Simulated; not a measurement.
# Sr2SbVO6, r2SCAN +U: a self-consistent calculation at fixed positions

Program: an electronic-structure code (development build), plane waves with its own PAW datasets. The cell is a known structure type with other elements put in, at an estimated volume. It was generated, and needn't be a real material.

## Input

Lengths are in Å, energies in eV and positions fractional. Keys for the starting density, mixing and convergence are left out.

```yaml
crystal:
  lattice:
    - [0.0, 5.568112, 0.0]
    - [5.568112, 0.0, 0.0]
    - [2.784056, 2.784056, -4.050132]
  atoms:
    - { symbol: Sr, position: [0.258, 0.758, 0.484] }
    - { symbol: Sr, position: [0.758, 0.258, 0.484] }
    - { symbol: Sb, position: [0.001, 0.001, 0.998] }
    - { symbol: V, position: [0.496, 0.496, 0.008] }
    - { symbol: O, position: [0.767, 0.767, 0.466] }
    - { symbol: O, position: [0.232, 0.232, 0.536] }
    - { symbol: O, position: [0.263, 0.263, 0.956] }
    - { symbol: O, position: [0.263, 0.781, 0.956] }
    - { symbol: O, position: [0.781, 0.781, 0.956] }
    - { symbol: O, position: [0.781, 0.263, 0.956] }
kpoints:
  mp_grid: { grid: [4, 4, 5], shift: [0.5, 0.5, 0.0] }
magnetization:
  spin_polarized: true
scf:
  occupations: { method: fermi_dirac }
hamiltonian:
  pseudopotentials: { kind: paw }
  xc: r2scan
  hubbard:
    projectors: all-electron-ortho-atomic
    sites: [{ species: V, l: d, u: 5.76, j: 0.56 }]
    double_counting: amf
basis:
  ecutwfc: 500
```

## Result

- Free energy: -19950.0692 eV per cell, -1995.0069 eV per atom (its zero depends on the PAW datasets)
- Energy extrapolated to zero smearing: -19950.0692 eV per cell
- Valence electrons: 84
- k-points at the start of the run: 40 (the crystal's symmetry wasn't imposed)
- Spin: collinear, with every site's spin moment under 0.01 μB

Electrons near each atom are the smooth valence density's integral over a sphere (radii in Å: Sr 1.40, Sb 1.40, V 1.40, O 0.95). The spheres may overlap, only waves up to 11 Å⁻¹ are summed, and the values aren't ionic charges.

| Atom | Electrons |
|---|---|
| Sr 1 | 8.01 |
| Sr 2 | 8.01 |
| Sb 3 | 14.75 |
| V 4 | 12.25 |
| O 5 | 5.81 |
| O 6 | 5.85 |
| O 7 | 5.83 |
| O 8 | 5.83 |
| O 9 | 5.83 |
| O 10 | 5.83 |

Eigenvalues of the Hubbard occupation matrices (spin up; spin down):

- V 4 3d: 0.07 0.12 0.18 0.26 0.99; 0.07 0.12 0.18 0.26 0.99

Long-wave Fourier components of the smooth valence density, as its integral over the cell times exp(-iG·r), in electrons:

| h k l | d, Å | Re | Im |
|---|---|---|---|
| 0 1 0 | 4.589 | 3.45 | -0.51 |
| 0 1 1 | 4.589 | 3.45 | 0.51 |
| 1 0 0 | 4.589 | 3.45 | -0.51 |
| 1 0 1 | 4.589 | 3.45 | 0.51 |
| 0 0 1 | 4.050 | 17.8 | 4.23 |
| 1 1 1 | 3.937 | 18.4 | 0.00 |
| 1 -1 0 | 3.937 | 18.4 | 0.00 |
| 1 1 0 | 2.823 | 16.1 | -0.60 |
| 1 1 2 | 2.823 | 16.1 | 0.60 |
| 1 -1 1 | 2.823 | 16.1 | 0.60 |
| 1 -1 -1 | 2.823 | 16.1 | -0.60 |
| 0 2 1 | 2.784 | 15.8 | 0.00 |
| 2 0 1 | 2.784 | 15.8 | 0.00 |
| 0 1 2 | 2.429 | -1.32 | 1.01 |

This state isn't known to be the ground state.
